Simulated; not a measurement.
# KTmS2GaHGeFe, r2SCAN: a self-consistent calculation at fixed positions

Program: an electronic-structure code (development build), plane waves with its own PAW datasets. The cell is a stack of two films. It was generated, and needn't be a real material.

## Input

Lengths are in Å, energies in eV and positions fractional. Keys for the starting density, mixing and convergence are left out.

```yaml
crystal:
  lattice:
    - [3.884359, 0.038456, -0.061979]
    - [-1.87861, 6.57288, -0.022377]
    - [-0.108441, -0.056487, 6.890471]
  atoms:
    - { symbol: K, position: [0.070975, 0.694465, 0.353036], spin: 0.0 }
    - { symbol: Tm, position: [0.331862, 0.22518, 0.068039], spin: 2.0 }
    - { symbol: S, position: [0.443187, 0.382404, 0.504513], spin: 0.0 }
    - { symbol: S, position: [0.731324, 0.009026, 0.216392], spin: 0.0 }
    - { symbol: Ga, position: [0.438328, 0.628418, 0.831244], spin: 0.0 }
    - { symbol: H, position: [0.351145, 0.391776, 0.707824], spin: 0.0 }
    - { symbol: Ge, position: [0.034851, 0.838474, 0.753196], spin: 0.0 }
    - { symbol: Fe, position: [0.736836, 0.227089, 0.799902], spin: 4.0 }
kpoints:
  mp_grid: { grid: [5, 3, 3], shift: [0.5, 0.5, 0.5] }
magnetization:
  spin_polarized: true
scf:
  occupations: { method: fermi_dirac }
hamiltonian:
  pseudopotentials: { kind: paw }
  xc: r2scan
basis:
  ecutwfc: 500
```

## Result

- Free energy: -28871.9917 eV per cell, -3608.9990 eV per atom (its zero depends on the PAW datasets)
- Energy extrapolated to zero smearing: -28871.9336 eV per cell
- Valence electrons: 88
- k-points at the start of the run: 23
- Spin: collinear
- Total spin moment of the cell: about 4.3 μB

Electrons near each atom are the smooth valence density's integral over a sphere (radii in Å: K 1.40, Tm 1.40, S 1.32, Ga 1.40, H 0.66, Ge 1.40, Fe 1.40). The spheres may overlap, only waves up to 11 Å⁻¹ are summed, and the values aren't ionic charges. The spin moments are the program's own, from other spheres that don't overlap.

| Atom | Electrons | Spin moment, μB |
|---|---|---|
| K 1 | 7.91 | -0.01 |
| Tm 2 | 20.91 | 1.60 |
| S 3 | 5.40 | -0.01 |
| S 4 | 5.35 | 0.03 |
| Ga 5 | 12.10 | 0.00 |
| H 6 | 0.73 | 0.00 |
| Ge 7 | 12.83 | -0.13 |
| Fe 8 | 15.09 | 2.94 |

Long-wave Fourier components of the smooth valence density, as its integral over the cell times exp(-iG·r), in electrons:

| h k l | d, Å | Re | Im |
|---|---|---|---|
| 0 0 1 | 6.887 | 20.6 | 18.4 |
| 0 1 0 | 6.590 | 2.04 | -12.7 |
| 0 1 -1 | 4.800 | 12.0 | -15.1 |
| 0 1 1 | 4.724 | -0.99 | -21.2 |
| 1 0 0 | 3.744 | -7.22 | -9.54 |
| 1 -1 0 | 3.705 | 7.41 | -12.6 |
| 0 0 2 | 3.444 | -15.9 | 6.96 |
| 1 0 -1 | 3.338 | -1.76 | -8.43 |
| 1 -1 -1 | 3.298 | 12.2 | 4.91 |
| 0 2 0 | 3.295 | -32.8 | -9.18 |
| 1 0 1 | 3.242 | -22.0 | -7.29 |
| 1 -1 1 | 3.229 | 5.80 | -6.81 |
| 0 1 -2 | 3.072 | 10.6 | -7.04 |
| 0 1 2 | 3.033 | -21.2 | -24.4 |

This state isn't known to be the ground state. An open f shell has many self-consistent states, and a run often ends in a higher one.
